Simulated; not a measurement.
# In4S8Mn2, r2SCAN: a self-consistent calculation at fixed positions

Program: an electronic-structure code (development build), plane waves with its own PAW datasets. The cell matches entry 1538640 of the Crystallography Open Database, at 1.036 times its volume per atom.

## Input

Lengths are in Å, energies in eV and positions fractional. Keys for the starting density, mixing and convergence are left out.

```yaml
crystal:
  lattice:
    - [0.0, 5.41754986, 5.41754986]
    - [5.41754986, 0.0, 5.41754986]
    - [5.41754986, 5.41754986, 0.0]
  atoms:
    - { symbol: In, position: [0.625, 0.625, 0.625] }
    - { symbol: In, position: [0.125, 0.625, 0.625] }
    - { symbol: In, position: [0.625, 0.625, 0.125] }
    - { symbol: In, position: [0.625, 0.125, 0.625] }
    - { symbol: S, position: [0.38, 0.38, 0.38] }
    - { symbol: S, position: [0.39, 0.87, 0.87] }
    - { symbol: S, position: [0.38, 0.38, 0.86] }
    - { symbol: S, position: [0.87, 0.39, 0.87] }
    - { symbol: S, position: [0.86, 0.38, 0.38] }
    - { symbol: S, position: [0.87, 0.87, 0.87] }
    - { symbol: S, position: [0.38, 0.86, 0.38] }
    - { symbol: S, position: [0.87, 0.87, 0.39] }
    - { symbol: Mn, position: [0.0, 0.0, 0.0] }
    - { symbol: Mn, position: [0.25, 0.25, 0.25] }
kpoints:
  mp_grid: { grid: [3, 3, 3], shift: [0.0, 0.0, 0.0] }
magnetization:
  spin_polarized: false
scf:
  occupations: { method: fermi_dirac, width: 0.0222 }
  lower_state_search: "off"
hamiltonian:
  pseudopotentials: { kind: paw }
  xc: r2scan
basis:
  ecutwfc: 500
```

## Result

- Free energy: -37506.4233 eV per cell, -2679.0302 eV per atom (its zero depends on the PAW datasets)
- Energy extrapolated to zero smearing: -37506.4105 eV per cell
- Valence electrons: 130
- k-points at the start of the run: 4
- Spin: not polarised

Electrons near each atom are the smooth valence density's integral over a sphere (radii in Å: In 1.40, S 1.32, Mn 1.40). The spheres may overlap, only waves up to 11 Å⁻¹ are summed, and the values aren't ionic charges.

| Atom | Electrons |
|---|---|
| In 1 | 11.35 |
| In 2 | 11.35 |
| In 3 | 11.35 |
| In 4 | 11.35 |
| S 5 | 5.33 |
| S 6 | 5.33 |
| S 7 | 5.33 |
| S 8 | 5.33 |
| S 9 | 5.33 |
| S 10 | 5.33 |
| S 11 | 5.33 |
| S 12 | 5.33 |
| Mn 13 | 14.11 |
| Mn 14 | 14.11 |

Long-wave Fourier components of the smooth valence density, as its integral over the cell times exp(-iG·r), in electrons:

| h k l | d, Å | Re | Im |
|---|---|---|---|
| 0 0 1 | 6.256 | -3.50 | 3.50 |
| 0 1 0 | 6.256 | -3.50 | 3.50 |
| 1 0 0 | 6.256 | -3.50 | 3.50 |
| 1 1 1 | 6.256 | -3.50 | -3.50 |
| 0 1 -1 | 3.831 | 23.3 | 0.00 |
| 1 0 -1 | 3.831 | 23.3 | 0.00 |
| 1 1 2 | 3.831 | 23.3 | 0.00 |
| 1 2 1 | 3.831 | 23.3 | 0.00 |
| 1 -1 0 | 3.831 | 23.3 | 0.00 |
| 2 1 1 | 3.831 | 23.3 | 0.00 |
| 0 1 2 | 3.267 | 22.0 | 22.0 |
| 0 2 1 | 3.267 | 22.0 | 22.0 |
| 1 0 2 | 3.267 | 22.0 | 22.0 |
| 1 1 -1 | 3.267 | 22.0 | -22.0 |

This state isn't known to be the ground state.
